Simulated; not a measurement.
# C4O4, r2SCAN: a self-consistent calculation at fixed positions

Program: an electronic-structure code (development build), plane waves with its own PAW datasets. The cell is strained, with displaced atoms. It was generated, and needn't be a real material.

## Input

Lengths are in Å, energies in eV and positions fractional. Keys for the starting density, mixing and convergence are left out.

```yaml
crystal:
  lattice:
    - [5.52054444, 0.00575158, 0.02801475]
    - [0.00575158, 5.53425084, 0.01669588]
    - [0.02801475, 0.01669588, 5.49062204]
  atoms:
    - { symbol: C, position: [0.96050202, 0.97954338, 0.93675683] }
    - { symbol: C, position: [0.56720468, 0.05689253, 0.45467529] }
    - { symbol: C, position: [0.45897884, 0.53960903, 0.03303255] }
    - { symbol: C, position: [0.06606525, 0.47452457, 0.56256299] }
    - { symbol: O, position: [0.06447414, 0.08160158, 0.07187079] }
    - { symbol: O, position: [0.4154685, 0.9324669, 0.53695432] }
    - { symbol: O, position: [0.57405494, 0.42400954, 0.93793347] }
    - { symbol: O, position: [0.9455611, 0.58778223, 0.44088239] }
kpoints:
  mp_grid: { grid: [3, 3, 4], shift: [0.0, 0.0, 0.0] }
magnetization:
  spin_polarized: false
scf:
  occupations: { method: fermi_dirac }
  lower_state_search: "off"
hamiltonian:
  pseudopotentials: { kind: paw }
  xc: r2scan
basis:
  ecutwfc: 500
```

## Result

- Free energy: -3272.7485 eV per cell, -409.0936 eV per atom (its zero depends on the PAW datasets)
- Energy extrapolated to zero smearing: -3272.7485 eV per cell
- Valence electrons: 40
- k-points at the start of the run: 19
- Spin: not polarised

Electrons near each atom are the smooth valence density's integral over a sphere (radii in Å: C 1.06, O 0.95). The spheres may overlap, only waves up to 11 Å⁻¹ are summed, and the values aren't ionic charges.

| Atom | Electrons |
|---|---|
| C 1 | 4.90 |
| C 2 | 4.50 |
| C 3 | 5.28 |
| C 4 | 4.71 |
| O 5 | 6.07 |
| O 6 | 5.93 |
| O 7 | 6.21 |
| O 8 | 6.01 |

Long-wave Fourier components of the smooth valence density, as its integral over the cell times exp(-iG·r), in electrons:

| h k l | d, Å | Re | Im |
|---|---|---|---|
| 0 1 0 | 5.534 | 0.13 | -0.48 |
| 1 0 0 | 5.520 | 0.62 | -0.67 |
| 0 0 1 | 5.490 | -0.38 | -0.10 |
| 1 0 1 | 3.913 | -0.50 | -1.99 |
| 1 1 0 | 3.912 | 1.09 | -3.13 |
| 0 1 1 | 3.909 | -0.55 | -7.33 |
| 1 -1 0 | 3.904 | -0.07 | -4.35 |
| 0 1 -1 | 3.886 | -0.94 | -5.14 |
| 1 0 -1 | 3.873 | -0.10 | 4.02 |
| 1 1 1 | 3.204 | 20.5 | -0.44 |
| 1 -1 1 | 3.186 | 21.5 | 0.49 |
| 1 -1 -1 | 3.178 | 21.2 | 1.32 |
| 1 1 -1 | 3.169 | 21.5 | -3.00 |
| 0 2 0 | 2.767 | 15.9 | -1.82 |

This state isn't known to be the ground state.
